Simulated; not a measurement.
# Ti4C2Se2, PBEsol: a self-consistent calculation at fixed positions

Program: an electronic-structure code (development build), plane waves with its own PAW datasets. The cell is a known structure type with other elements put in, then strained and with its atoms displaced. It was generated, and needn't be a real material.

## Input

Lengths are in Å, energies in eV and positions fractional. Keys for the starting density, mixing and convergence are left out.

```yaml
crystal:
  lattice:
    - [1.647586, 2.840219, -0.009411]
    - [-1.660736, 2.847811, -0.006008]
    - [-0.011877, -0.031061, 11.551366]
  atoms:
    - { symbol: Ti, position: [0.382166, 0.328368, 0.109147] }
    - { symbol: Ti, position: [0.656985, 0.710805, 0.596491] }
    - { symbol: Ti, position: [0.344443, 0.376706, 0.402027] }
    - { symbol: Ti, position: [0.645748, 0.663092, 0.895551] }
    - { symbol: C, position: [0.05358, 0.922523, 0.001162] }
    - { symbol: C, position: [0.987888, 0.994695, 0.496288] }
    - { symbol: Se, position: [0.70004, 0.694542, 0.256326] }
    - { symbol: Se, position: [0.331701, 0.309257, 0.73624] }
kpoints:
  mp_grid: { grid: [6, 6, 2], shift: [0.5, 0.5, 0.0] }
magnetization:
  spin_polarized: false
scf:
  occupations: { method: fermi_dirac, width: 0.0249 }
  lower_state_search: "off"
hamiltonian:
  pseudopotentials: { kind: paw }
  xc: pbesol
basis:
  ecutwfc: 420
```

## Result

- Free energy: -21245.4681 eV per cell, -2655.6835 eV per atom (its zero depends on the PAW datasets)
- Energy extrapolated to zero smearing: -21245.4659 eV per cell
- Valence electrons: 88
- k-points at the start of the run: 36
- Spin: not polarised

Electrons near each atom are the smooth valence density's integral over a sphere (radii in Å: Ti 1.40, C 1.06, Se 1.40). The spheres may overlap, only waves up to 11 Å⁻¹ are summed, and the values aren't ionic charges.

| Atom | Electrons |
|---|---|
| Ti 1 | 11.17 |
| Ti 2 | 11.37 |
| Ti 3 | 11.36 |
| Ti 4 | 11.08 |
| C 5 | 3.72 |
| C 6 | 3.82 |
| Se 7 | 15.43 |
| Se 8 | 15.41 |

Long-wave Fourier components of the smooth valence density, as its integral over the cell times exp(-iG·r), in electrons:

| h k l | d, Å | Re | Im |
|---|---|---|---|
| 0 0 1 | 11.551 | -2.79 | -0.52 |
| 0 0 2 | 5.776 | -9.40 | -1.29 |
| 0 0 3 | 3.850 | 1.79 | 0.44 |
| 0 0 4 | 2.888 | 1.69 | 2.65 |
| 0 1 0 | 2.865 | -16.8 | 2.95 |
| 1 0 0 | 2.854 | -21.2 | 1.12 |
| 1 1 0 | 2.844 | -20.7 | 4.25 |
| 0 1 -1 | 2.782 | -5.16 | -1.69 |
| 0 1 1 | 2.781 | 5.66 | 1.31 |
| 1 0 -1 | 2.774 | -6.60 | 1.37 |
| 1 0 1 | 2.768 | 5.51 | -1.08 |
| 1 1 -1 | 2.765 | 1.93 | -0.82 |
| 1 1 1 | 2.758 | 2.92 | -2.41 |
| 0 1 -2 | 2.568 | 9.98 | 4.48 |

This state isn't known to be the ground state.
